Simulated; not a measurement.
# OPr, PBE: a self-consistent calculation at fixed positions

Program: an electronic-structure code (development build), plane waves with its own PAW datasets. The cell is a known structure type with other elements put in, then strained and with its atoms displaced. It was generated, and needn't be a real material.

## Input

Lengths are in Å, energies in eV and positions fractional. Keys for the starting density, mixing and convergence are left out.

```yaml
crystal:
  lattice:
    - [0.00095, 2.57528, 2.600068]
    - [2.602852, -0.006215, 2.607234]
    - [2.595323, 2.574917, 0.001314]
  atoms:
    - { symbol: O, position: [0.018365, 0.027181, 0.030645] }
    - { symbol: Pr, position: [0.477329, 0.494464, 0.495747] }
kpoints:
  mp_grid: { grid: [6, 6, 6], shift: [0.5, 0.5, 0.5] }
magnetization:
  spin_polarized: false
scf:
  occupations: { method: fermi_dirac }
  lower_state_search: "off"
hamiltonian:
  pseudopotentials: { kind: paw }
  xc: pbe
basis:
  ecutwfc: 420
```

## Result

- Free energy: -7504.5183 eV per cell, -3752.2591 eV per atom (its zero depends on the PAW datasets)
- Energy extrapolated to zero smearing: -7504.3477 eV per cell
- Valence electrons: 19
- k-points at the start of the run: 108
- Spin: not polarised

Electrons near each atom are the smooth valence density's integral over a sphere (radii in Å: O 0.95, Pr 1.40). The spheres may overlap, only waves up to 11 Å⁻¹ are summed, and the values aren't ionic charges.

| Atom | Electrons |
|---|---|
| O 1 | 5.61 |
| Pr 2 | 10.52 |

Long-wave Fourier components of the smooth valence density, as its integral over the cell times exp(-iG·r), in electrons:

| h k l | d, Å | Re | Im |
|---|---|---|---|
| 0 1 0 | 3.002 | -1.22 | -0.96 |
| 1 1 1 | 2.993 | -1.54 | -3.20 |
| 1 0 0 | 2.991 | -1.11 | -1.31 |
| 0 0 1 | 2.991 | -1.22 | -1.01 |
| 1 1 0 | 2.603 | 8.29 | -0.35 |
| 0 1 1 | 2.599 | 8.24 | -1.16 |
| 1 0 1 | 2.578 | 8.16 | -0.48 |
| 1 2 1 | 1.842 | 3.89 | -1.20 |
| 1 0 -1 | 1.836 | 4.42 | 0.41 |
| 0 1 -1 | 1.834 | 4.42 | 0.07 |
| 1 -1 0 | 1.833 | 4.40 | 0.34 |
| 2 1 1 | 1.830 | 3.85 | -0.89 |
| 1 1 2 | 1.828 | 3.77 | -1.25 |
| 1 2 0 | 1.571 | 0.95 | -1.03 |

This state isn't known to be the ground state.
